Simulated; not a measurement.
# Mg2Sb2Sr, PBE: a self-consistent calculation at fixed positions

Program: an electronic-structure code (development build), plane waves with its own PAW datasets. The cell is strained, with displaced atoms. It was generated, and needn't be a real material.

## Input

Lengths are in Å, energies in eV and positions fractional. Keys for the starting density, mixing and convergence are left out.

```yaml
crystal:
  lattice:
    - [4.653603, -0.011055, 0.06287]
    - [-2.336375, 4.164778, -0.112013]
    - [0.104739, -0.155007, 7.842067]
  atoms:
    - { symbol: Mg, position: [0.352093, 0.722051, 0.636592] }
    - { symbol: Mg, position: [0.748781, 0.407856, 0.401425] }
    - { symbol: Sb, position: [0.223181, 0.665061, 0.287393] }
    - { symbol: Sb, position: [0.711761, 0.411895, 0.716364] }
    - { symbol: Sr, position: [0.933245, 0.936667, 0.021176] }
kpoints:
  mp_grid: { grid: [5, 4, 3], shift: [0.5, 0.0, 0.5] }
magnetization:
  spin_polarized: false
scf:
  occupations: { method: fermi_dirac }
  lower_state_search: "off"
hamiltonian:
  pseudopotentials: { kind: paw }
  xc: pbe
basis:
  ecutwfc: 420
```

## Result

- Free energy: -20361.4665 eV per cell, -4072.2933 eV per atom (its zero depends on the PAW datasets)
- Energy extrapolated to zero smearing: -20361.4662 eV per cell
- Valence electrons: 60
- k-points at the start of the run: 31
- Spin: not polarised

Electrons near each atom are the smooth valence density's integral over a sphere (radii in Å: Mg 1.40, Sb 1.40, Sr 1.40). The spheres may overlap, only waves up to 11 Å⁻¹ are summed, and the values aren't ionic charges.

| Atom | Electrons |
|---|---|
| Mg 1 | 9.00 |
| Mg 2 | 9.52 |
| Sb 3 | 13.46 |
| Sb 4 | 13.38 |
| Sr 5 | 7.99 |

Long-wave Fourier components of the smooth valence density, as its integral over the cell times exp(-iG·r), in electrons:

| h k l | d, Å | Re | Im |
|---|---|---|---|
| 0 0 1 | 7.835 | -11.2 | 0.53 |
| 0 1 0 | 4.157 | -17.7 | 9.75 |
| 1 -1 0 | 4.067 | -17.4 | -7.38 |
| 1 0 0 | 4.053 | 0.13 | 3.89 |
| 0 0 2 | 3.918 | -12.4 | -1.48 |
| 0 1 -1 | 3.733 | 8.17 | 1.29 |
| 1 -1 1 | 3.674 | 20.7 | 6.97 |
| 0 1 1 | 3.614 | 20.4 | -1.76 |
| 1 0 1 | 3.606 | -2.23 | -7.89 |
| 1 0 -1 | 3.594 | 18.4 | 8.54 |
| 1 -1 -1 | 3.548 | 9.88 | -1.04 |
| 0 1 -2 | 2.908 | 7.29 | 1.29 |
| 1 -1 2 | 2.883 | 19.1 | -0.35 |
| 1 0 2 | 2.823 | 0.51 | 9.20 |

This state isn't known to be the ground state.
